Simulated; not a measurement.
# BRh3Dy, PBE: a self-consistent calculation at fixed positions

Program: an electronic-structure code (development build), plane waves with its own PAW datasets. The cell is strained, with displaced atoms. It was generated, and needn't be a real material.

## Input

Lengths are in Å, energies in eV and positions fractional. Keys for the starting density, mixing and convergence are left out.

```yaml
crystal:
  lattice:
    - [4.259171, 0.023568, -0.045629]
    - [0.023568, 4.201277, -0.017003]
    - [-0.045629, -0.017003, 4.307647]
  atoms:
    - { symbol: B, position: [0.483838, 0.488704, 0.497136] }
    - { symbol: Rh, position: [0.004248, 0.512623, 0.486751] }
    - { symbol: Rh, position: [0.50192, 0.010801, 0.492046] }
    - { symbol: Rh, position: [0.499245, 0.502787, 0.992264] }
    - { symbol: Dy, position: [0.003505, 0.00686, 0.995792] }
kpoints:
  mp_grid: { grid: [4, 4, 4], shift: [0.0, 0.5, 0.5] }
magnetization:
  spin_polarized: false
scf:
  occupations: { method: fermi_dirac }
  lower_state_search: "off"
hamiltonian:
  pseudopotentials: { kind: paw }
  xc: pbe
basis:
  ecutwfc: 420
```

## Result

- Free energy: -29969.4024 eV per cell, -5993.8805 eV per atom (its zero depends on the PAW datasets)
- Energy extrapolated to zero smearing: -29968.9261 eV per cell
- Valence electrons: 74
- k-points at the start of the run: 32
- Spin: not polarised

Electrons near each atom are the smooth valence density's integral over a sphere (radii in Å: B 1.15, Rh 1.40, Dy 1.40). The spheres may overlap, only waves up to 11 Å⁻¹ are summed, and the values aren't ionic charges.

| Atom | Electrons |
|---|---|
| B 1 | 3.31 |
| Rh 2 | 16.35 |
| Rh 3 | 16.38 |
| Rh 4 | 16.32 |
| Dy 5 | 17.94 |

Long-wave Fourier components of the smooth valence density, as its integral over the cell times exp(-iG·r), in electrons:

| h k l | d, Å | Re | Im |
|---|---|---|---|
| 0 0 1 | 4.307 | 0.13 | -0.76 |
| 1 0 0 | 4.258 | 0.09 | -0.82 |
| 0 1 0 | 4.201 | 0.11 | -0.43 |
| 1 0 -1 | 3.061 | 3.33 | 0.52 |
| 0 1 -1 | 3.019 | 3.19 | -0.54 |
| 1 1 0 | 3.007 | 3.30 | 1.31 |
| 1 0 1 | 2.996 | 3.25 | -0.54 |
| 0 1 1 | 2.996 | 3.25 | -0.17 |
| 1 -1 0 | 2.974 | 3.25 | -0.62 |
| 1 1 -1 | 2.490 | 36.3 | -4.55 |
| 1 -1 -1 | 2.458 | 36.1 | -0.52 |
| 1 1 1 | 2.442 | 35.9 | -0.76 |
| 1 -1 1 | 2.437 | 35.6 | 3.18 |
| 0 0 2 | 2.153 | 32.1 | 3.20 |

This state isn't known to be the ground state.
